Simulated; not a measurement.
# Bi2Cd2I2Se4, PBE: a self-consistent calculation at fixed positions

Program: an electronic-structure code (development build), plane waves with its own PAW datasets. The cell matches entry 4001496 of the Crystallography Open Database, at 1.041 times its volume per atom.

## Input

Lengths are in Å, energies in eV and positions fractional. Keys for the starting density, mixing and convergence are left out.

```yaml
crystal:
  lattice:
    - [0.0, 4.248778, 0.0]
    - [6.922001, -2.124389, 0.0]
    - [0.15867, 0.0, -10.329841]
  atoms:
    - { symbol: Bi, position: [0.28679, 0.57358, 0.31286] }
    - { symbol: Bi, position: [0.71321, 0.42642, 0.68714] }
    - { symbol: Cd, position: [0.0, 0.0, 0.5] }
    - { symbol: Cd, position: [0.0, 0.0, 0.0] }
    - { symbol: I, position: [0.36088, 0.72176, 0.9234] }
    - { symbol: I, position: [0.63912, 0.27824, 0.0766] }
    - { symbol: Se, position: [0.92128, 0.84256, 0.25835] }
    - { symbol: Se, position: [0.07872, 0.15744, 0.74165] }
    - { symbol: Se, position: [0.35803, 0.71606, 0.55798] }
    - { symbol: Se, position: [0.64197, 0.28394, 0.44202] }
kpoints:
  mp_grid: { grid: [5, 3, 2], shift: [0.5, 0.0, 0.5] }
magnetization:
  spin_polarized: false
scf:
  occupations: { method: fermi_dirac }
  lower_state_search: "off"
hamiltonian:
  pseudopotentials: { kind: paw }
  xc: pbe
basis:
  ecutwfc: 420
```

## Result

- Free energy: -78208.8457 eV per cell, -7820.8846 eV per atom (its zero depends on the PAW datasets)
- Energy extrapolated to zero smearing: -78208.8456 eV per cell
- Valence electrons: 168
- k-points at the start of the run: 15
- Spin: not polarised

Electrons near each atom are the smooth valence density's integral over a sphere (radii in Å: Bi 1.40, Cd 1.40, I 1.40, Se 1.40). The spheres may overlap, only waves up to 11 Å⁻¹ are summed, and the values aren't ionic charges.

| Atom | Electrons |
|---|---|
| Bi 1 | 12.63 |
| Bi 2 | 12.63 |
| Cd 3 | 18.59 |
| Cd 4 | 18.57 |
| I 5 | 15.08 |
| I 6 | 15.08 |
| Se 7 | 14.95 |
| Se 8 | 14.95 |
| Se 9 | 14.95 |
| Se 10 | 14.95 |

Long-wave Fourier components of the smooth valence density, as its integral over the cell times exp(-iG·r), in electrons:

| h k l | d, Å | Re | Im |
|---|---|---|---|
| 0 0 1 | 10.330 | -12.5 | 0.00 |
| 0 1 0 | 6.921 | 18.0 | 0.00 |
| 0 1 1 | 5.791 | 19.2 | 0.00 |
| 0 1 -1 | 5.710 | -1.98 | 0.00 |
| 0 0 2 | 5.165 | 27.1 | 0.00 |
| 0 1 2 | 4.170 | 11.5 | 0.00 |
| 0 1 -2 | 4.109 | 36.2 | 0.00 |
| 1 0 0 | 4.062 | 17.2 | 0.00 |
| 1 -1 0 | 4.062 | 17.2 | 0.00 |
| 1 0 1 | 3.786 | 11.2 | 0.00 |
| 1 -1 -1 | 3.786 | 11.2 | 0.00 |
| 1 0 -1 | 3.774 | -8.51 | 0.00 |
| 1 -1 1 | 3.774 | -8.51 | 0.00 |
| 0 2 0 | 3.461 | -12.2 | 0.00 |

This state isn't known to be the ground state.
